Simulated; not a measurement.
# Ba2Br8La2, a composed functional: a self-consistent calculation at fixed positions

Program: an electronic-structure code (development build), plane waves with its own PAW datasets. The cell is a known structure type with other elements put in, at an estimated volume, with no exact symmetry. It was generated, and needn't be a real material.

## Input

Lengths are in Å, energies in eV and positions fractional. Keys for the starting density, mixing and convergence are left out.

```yaml
crystal:
  lattice:
    - [-1.71865531, 0.10310432, 8.24965727]
    - [6.91491551, 0.03630802, 0.05103261]
    - [2.63495666, 7.03068534, 4.24684162]
  atoms:
    - { symbol: Ba, position: [0.375601, 0.607449, 0.25635] }
    - { symbol: Ba, position: [0.616622, 0.347711, 0.737019] }
    - { symbol: Br, position: [0.322399, 0.634835, 0.877274] }
    - { symbol: Br, position: [0.761141, 0.996382, 0.884334] }
    - { symbol: Br, position: [0.64059, 0.331862, 0.14274] }
    - { symbol: Br, position: [0.229657, 0.987286, 0.128155] }
    - { symbol: Br, position: [0.956716, 0.385298, 0.357766] }
    - { symbol: Br, position: [0.68359, 0.750324, 0.345439] }
    - { symbol: Br, position: [0.037891, 0.637748, 0.65639] }
    - { symbol: Br, position: [0.312007, 0.226343, 0.631799] }
    - { symbol: La, position: [0.980122, 0.74459, 0.007744] }
    - { symbol: La, position: [0.010214, 0.252147, 0.000997] }
kpoints:
  mp_grid: { grid: [3, 3, 3], shift: [0.5, 0.0, 0.0] }
magnetization:
  spin_polarized: false
scf:
  occupations: { method: fermi_dirac }
  lower_state_search: "off"
hamiltonian:
  pseudopotentials: { kind: paw }
  xc: { exchange: rpw86, correlation: lyp }
basis:
  ecutwfc: 420
```

## Result

- Free energy: -47168.6264 eV per cell, -3930.7189 eV per atom (its zero depends on the PAW datasets)
- Energy extrapolated to zero smearing: -47168.6033 eV per cell
- Valence electrons: 98
- k-points at the start of the run: 14
- Spin: not polarised

Electrons near each atom are the smooth valence density's integral over a sphere (radii in Å: Ba 1.40, Br 1.40, La 1.40). The spheres may overlap, only waves up to 11 Å⁻¹ are summed, and the values aren't ionic charges.

| Atom | Electrons |
|---|---|
| Ba 1 | 7.35 |
| Ba 2 | 7.33 |
| Br 3 | 6.19 |
| Br 4 | 6.17 |
| Br 5 | 6.14 |
| Br 6 | 6.15 |
| Br 7 | 6.15 |
| Br 8 | 6.17 |
| Br 9 | 6.11 |
| Br 10 | 6.14 |
| La 11 | 8.29 |
| La 12 | 8.28 |

Long-wave Fourier components of the smooth valence density, as its integral over the cell times exp(-iG·r), in electrons:

| h k l | d, Å | Re | Im |
|---|---|---|---|
| 1 0 1 | 7.190 | 10.5 | 1.01 |
| 1 0 0 | 7.019 | 7.89 | -0.34 |
| 0 0 1 | 6.959 | 18.6 | -1.56 |
| 0 1 1 | 6.133 | 14.5 | 2.85 |
| 0 1 0 | 6.057 | -12.4 | -0.83 |
| 1 -1 0 | 5.834 | -1.98 | -1.53 |
| 1 1 1 | 4.797 | -3.20 | 1.40 |
| 1 -1 1 | 4.483 | 3.97 | 0.08 |
| 1 -1 -1 | 4.458 | -6.62 | 3.29 |
| 2 0 1 | 4.130 | 4.47 | -0.57 |
| 1 0 2 | 4.093 | 8.18 | -0.16 |
| 1 1 2 | 4.001 | -7.73 | -2.40 |
| 1 0 -1 | 3.998 | 6.78 | -0.56 |
| 1 1 0 | 3.901 | 5.56 | 3.06 |

This state isn't known to be the ground state.
